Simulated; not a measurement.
# Mg2O7, PBE: a self-consistent calculation at fixed positions

Program: an electronic-structure code (development build), plane waves with its own PAW datasets. The cell is a crystal's, with a point defect. It was generated, and needn't be a real material.

## Input

Lengths are in Å, energies in eV and positions fractional. Keys for the starting density, mixing and convergence are left out.

```yaml
crystal:
  lattice:
    - [4.891565, 0.000521, 0.076131]
    - [-2.445332, 4.110419, -0.07845]
    - [-2.362756, 1.319202, 4.953952]
  atoms:
    - { symbol: Mg, position: [0.010451, 0.005406, 0.992516] }
    - { symbol: Mg, position: [0.505329, 0.495263, 0.496228] }
    - { symbol: O, position: [0.250433, 0.750627, 0.743941] }
    - { symbol: O, position: [0.528337, 0.752042, 0.747864] }
    - { symbol: O, position: [0.247777, 0.028803, 0.749361] }
    - { symbol: O, position: [0.993513, 0.478525, 0.74773] }
    - { symbol: O, position: [0.472659, 0.24048, 0.257536] }
    - { symbol: O, position: [0.735542, 0.974654, 0.232634] }
    - { symbol: O, position: [0.028978, 0.545554, 0.237968] }
kpoints:
  mp_grid: { grid: [5, 5, 4], shift: [0.5, 0.0, 0.0] }
magnetization:
  spin_polarized: false
scf:
  occupations: { method: fermi_dirac }
  lower_state_search: "off"
hamiltonian:
  pseudopotentials: { kind: paw }
  xc: pbe
basis:
  ecutwfc: 420
```

## Result

- Free energy: -7803.4946 eV per cell, -867.0550 eV per atom (its zero depends on the PAW datasets)
- Energy extrapolated to zero smearing: -7803.3608 eV per cell
- Valence electrons: 62
- k-points at the start of the run: 51
- Spin: not polarised

Electrons near each atom are the smooth valence density's integral over a sphere (radii in Å: Mg 1.40, O 0.95). The spheres may overlap, only waves up to 11 Å⁻¹ are summed, and the values aren't ionic charges.

| Atom | Electrons |
|---|---|
| Mg 1 | 9.33 |
| Mg 2 | 9.21 |
| O 3 | 6.40 |
| O 4 | 5.80 |
| O 5 | 5.80 |
| O 6 | 5.97 |
| O 7 | 5.36 |
| O 8 | 5.33 |
| O 9 | 5.33 |

Long-wave Fourier components of the smooth valence density, as its integral over the cell times exp(-iG·r), in electrons:

| h k l | d, Å | Re | Im |
|---|---|---|---|
| 0 0 1 | 5.003 | 0.39 | 4.85 |
| 1 0 0 | 4.066 | -0.37 | -5.55 |
| 1 -1 -1 | 4.006 | 0.92 | 4.43 |
| 0 1 0 | 3.984 | 0.53 | 4.69 |
| 1 -1 0 | 3.726 | 3.75 | -0.77 |
| 1 0 -1 | 3.641 | 4.41 | -1.19 |
| 0 1 1 | 3.575 | 4.98 | 0.36 |
| 1 0 1 | 2.824 | 23.9 | 0.90 |
| 0 1 -1 | 2.799 | 22.7 | -0.04 |
| 1 -1 -2 | 2.747 | 21.7 | -2.49 |
| 0 0 2 | 2.501 | -12.5 | -0.58 |
| 1 -1 1 | 2.487 | -0.86 | -2.02 |
| 2 -1 -1 | 2.445 | 7.62 | -1.71 |
| 1 0 -2 | 2.423 | -0.25 | 4.35 |

This state isn't known to be the ground state.
